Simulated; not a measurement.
# PrHgS2O8, PBE: a self-consistent calculation at fixed positions

Program: an electronic-structure code (development build), plane waves with its own PAW datasets. The cell is a known structure type with other elements put in, then strained and with its atoms displaced. It was generated, and needn't be a real material.

## Input

Lengths are in Å, energies in eV and positions fractional. Keys for the starting density, mixing and convergence are left out.

```yaml
crystal:
  lattice:
    - [4.916221, -0.002458, 0.003927]
    - [-2.460239, 4.271296, -0.004678]
    - [0.006642, -0.005302, 8.303667]
  atoms:
    - { symbol: Pr, position: [0.995896, 0.99346, 0.000632] }
    - { symbol: Hg, position: [0.00709, 0.006313, 0.5009] }
    - { symbol: S, position: [0.330958, 0.669468, 0.220071] }
    - { symbol: S, position: [0.669802, 0.333925, 0.775278] }
    - { symbol: O, position: [0.332559, 0.658063, 0.015633] }
    - { symbol: O, position: [0.663132, 0.335739, 0.984318] }
    - { symbol: O, position: [0.325062, 0.337337, 0.313642] }
    - { symbol: O, position: [0.659922, 0.990647, 0.317565] }
    - { symbol: O, position: [0.008478, 0.671886, 0.320135] }
    - { symbol: O, position: [0.348021, 0.323639, 0.682695] }
    - { symbol: O, position: [0.982621, 0.644711, 0.688274] }
    - { symbol: O, position: [0.660622, 0.016925, 0.684616] }
kpoints:
  mp_grid: { grid: [4, 4, 2], shift: [0.5, 0.0, 0.5] }
magnetization:
  spin_polarized: false
scf:
  occupations: { method: fermi_dirac }
  lower_state_search: "off"
hamiltonian:
  pseudopotentials: { kind: paw }
  xc: pbe
basis:
  ecutwfc: 420
```

## Result

- Free energy: -27080.8589 eV per cell, -2256.7382 eV per atom (its zero depends on the PAW datasets)
- Energy extrapolated to zero smearing: -27080.5371 eV per cell
- Valence electrons: 93
- k-points at the start of the run: 16
- Spin: not polarised

Electrons near each atom are the smooth valence density's integral over a sphere (radii in Å: Pr 1.40, Hg 1.40, S 1.32, O 0.95). The spheres may overlap, only waves up to 11 Å⁻¹ are summed, and the values aren't ionic charges.

| Atom | Electrons |
|---|---|
| Pr 1 | 10.19 |
| Hg 2 | 18.52 |
| S 3 | 6.28 |
| S 4 | 6.67 |
| O 5 | 5.62 |
| O 6 | 5.59 |
| O 7 | 5.53 |
| O 8 | 5.52 |
| O 9 | 5.53 |
| O 10 | 5.58 |
| O 11 | 5.59 |
| O 12 | 5.58 |

Long-wave Fourier components of the smooth valence density, as its integral over the cell times exp(-iG·r), in electrons:

| h k l | d, Å | Re | Im |
|---|---|---|---|
| 0 0 1 | 8.304 | -8.16 | 0.15 |
| 0 1 0 | 4.270 | 14.1 | -0.99 |
| 1 -1 0 | 4.263 | 14.1 | -0.83 |
| 1 0 0 | 4.259 | 14.1 | -0.36 |
| 0 0 2 | 4.152 | 5.63 | -0.11 |
| 0 1 -1 | 3.799 | -20.4 | 1.42 |
| 0 1 1 | 3.795 | -5.58 | 0.75 |
| 1 -1 1 | 3.795 | -4.45 | -0.42 |
| 1 0 1 | 3.791 | -19.9 | 0.17 |
| 1 -1 -1 | 3.789 | -19.6 | 1.00 |
| 1 0 -1 | 3.788 | -5.23 | 0.98 |
| 0 1 -2 | 2.979 | 14.3 | 0.01 |
| 1 -1 2 | 2.977 | 18.5 | 0.32 |
| 0 1 2 | 2.975 | 17.1 | 0.18 |

This state isn't known to be the ground state.
